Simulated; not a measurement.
# HGeGaCa, a composed functional: a self-consistent calculation at fixed positions

Program: an electronic-structure code (development build), plane waves with its own PAW datasets. The cell is a known structure type with other elements put in, then strained and with its atoms displaced. It was generated, and needn't be a real material.

## Input

Lengths are in Å, energies in eV and positions fractional. Keys for the starting density, mixing and convergence are left out.

```yaml
crystal:
  lattice:
    - [4.182236, 0.013003, 0.026318]
    - [-2.079857, 3.629903, 0.009359]
    - [0.030639, 0.030271, 4.863383]
  atoms:
    - { symbol: H, position: [0.669716, 0.31639, 0.947531] }
    - { symbol: Ge, position: [0.351152, 0.713769, 0.414961] }
    - { symbol: Ga, position: [0.71816, 0.329652, 0.567527] }
    - { symbol: Ca, position: [0.985063, 0.976174, 0.003549] }
kpoints:
  mp_grid: { grid: [5, 5, 4], shift: [0.5, 0.5, 0.0] }
magnetization:
  spin_polarized: false
scf:
  occupations: { method: fermi_dirac }
  lower_state_search: "off"
hamiltonian:
  pseudopotentials: { kind: paw }
  xc: { exchange: r2scan, correlation: pbe }
basis:
  ecutwfc: 500
```

## Result

- Free energy: -9931.5712 eV per cell, -2482.8928 eV per atom (its zero depends on the PAW datasets)
- Energy extrapolated to zero smearing: -9931.5705 eV per cell
- Valence electrons: 38
- k-points at the start of the run: 51
- Spin: not polarised

Electrons near each atom are the smooth valence density's integral over a sphere (radii in Å: H 0.66, Ge 1.40, Ga 1.40, Ca 1.40). The spheres may overlap, only waves up to 11 Å⁻¹ are summed, and the values aren't ionic charges.

| Atom | Electrons |
|---|---|
| H 1 | 0.66 |
| Ge 2 | 13.10 |
| Ga 3 | 12.16 |
| Ca 4 | 8.37 |

Long-wave Fourier components of the smooth valence density, as its integral over the cell times exp(-iG·r), in electrons:

| h k l | d, Å | Re | Im |
|---|---|---|---|
| 0 0 1 | 4.863 | -12.0 | -1.46 |
| 0 1 0 | 3.636 | -1.26 | 2.03 |
| 1 0 0 | 3.635 | -2.46 | 2.40 |
| 1 -1 0 | 3.616 | -8.72 | 0.76 |
| 1 0 1 | 2.936 | 3.86 | 1.68 |
| 0 1 1 | 2.929 | 19.1 | -1.53 |
| 1 -1 1 | 2.908 | 22.7 | -1.72 |
| 1 -1 -1 | 2.895 | 10.3 | -1.89 |
| 0 1 -1 | 2.895 | 2.60 | 0.24 |
| 1 0 -1 | 2.888 | 19.2 | -2.22 |
| 0 0 2 | 2.431 | 14.4 | 1.52 |
| 1 1 0 | 2.103 | 17.9 | -4.12 |
| 1 -2 0 | 2.092 | 17.6 | -0.02 |
| 2 -1 0 | 2.091 | 17.4 | -3.85 |

This state isn't known to be the ground state.
